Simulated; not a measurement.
# F12Sb2Cd, r2SCAN: a self-consistent calculation at fixed positions

Program: an electronic-structure code (development build), plane waves with its own PAW datasets. The cell is a known structure type with other elements put in, at an estimated volume. It was generated, and needn't be a real material.

## Input

Lengths are in Å, energies in eV and positions fractional. Keys for the starting density, mixing and convergence are left out.

```yaml
crystal:
  lattice:
    - [5.213445, 0.0, 0.0]
    - [2.578816, 4.962307, 0.0]
    - [0.129666, 2.716635, 8.52827]
  atoms:
    - { symbol: F, position: [0.958, 0.2364, 0.5706] }
    - { symbol: F, position: [0.042, 0.7636, 0.4294] }
    - { symbol: F, position: [0.975, 0.2397, 0.8626] }
    - { symbol: F, position: [0.025, 0.7603, 0.1374] }
    - { symbol: Sb, position: [0.23136, 0.99248, 0.76257] }
    - { symbol: Sb, position: [0.76864, 0.00752, 0.23743] }
    - { symbol: F, position: [0.519, 0.7717, 0.9325] }
    - { symbol: F, position: [0.481, 0.2283, 0.0675] }
    - { symbol: Cd, position: [0.5, 0.5, 0.5] }
    - { symbol: F, position: [0.4715, 0.7789, 0.631] }
    - { symbol: F, position: [0.5285, 0.2211, 0.369] }
    - { symbol: F, position: [0.05, 0.7649, 0.7903] }
    - { symbol: F, position: [0.95, 0.2351, 0.2097] }
    - { symbol: F, position: [0.4104, 0.232, 0.6904] }
    - { symbol: F, position: [0.5896, 0.768, 0.3096] }
kpoints:
  mp_grid: { grid: [4, 4, 2], shift: [0.5, 0.5, 0.0] }
magnetization:
  spin_polarized: false
scf:
  occupations: { method: fermi_dirac }
  lower_state_search: "off"
hamiltonian:
  pseudopotentials: { kind: paw }
  xc: r2scan
basis:
  ecutwfc: 500
```

## Result

- Free energy: -30985.7515 eV per cell, -2065.7168 eV per atom (its zero depends on the PAW datasets)
- Energy extrapolated to zero smearing: -30985.7515 eV per cell
- Valence electrons: 134
- k-points at the start of the run: 16
- Spin: not polarised

Electrons near each atom are the smooth valence density's integral over a sphere (radii in Å: F 0.96, Sb 1.40, Cd 1.40). The spheres may overlap, only waves up to 11 Å⁻¹ are summed, and the values aren't ionic charges.

| Atom | Electrons |
|---|---|
| F 1 | 6.79 |
| F 2 | 6.79 |
| F 3 | 6.76 |
| F 4 | 6.76 |
| Sb 5 | 14.27 |
| Sb 6 | 14.27 |
| F 7 | 6.76 |
| F 8 | 6.76 |
| Cd 9 | 18.78 |
| F 10 | 6.79 |
| F 11 | 6.79 |
| F 12 | 6.75 |
| F 13 | 6.75 |
| F 14 | 6.79 |
| F 15 | 6.79 |

Long-wave Fourier components of the smooth valence density, as the integral over the cell of the density times exp(-iG·r), in electrons:

| h k l | d, Å | Re | Im |
|---|---|---|---|
| 0 0 1 | 8.528 | -18.3 | 0.00 |
| 0 1 1 | 4.799 | 16.7 | 0.00 |
| 0 1 0 | 4.728 | 14.5 | 0.00 |
| 1 0 0 | 4.585 | -12.6 | 0.00 |
| 1 1 0 | 4.545 | 20.8 | 0.00 |
| 1 1 1 | 4.309 | 12.8 | 0.00 |
| 1 0 -1 | 4.282 | -12.1 | 0.00 |
| 0 0 2 | 4.264 | -12.0 | 0.00 |
| 1 0 1 | 3.833 | 44.2 | 0.00 |
| 0 1 2 | 3.790 | -44.2 | 0.00 |
| 1 1 -1 | 3.768 | -43.3 | 0.00 |
| 0 1 -1 | 3.688 | 16.7 | 0.00 |
| 1 1 2 | 3.394 | 16.3 | 0.00 |
| 1 0 -2 | 3.351 | -18.3 | 0.00 |

This state isn't known to be the ground state.
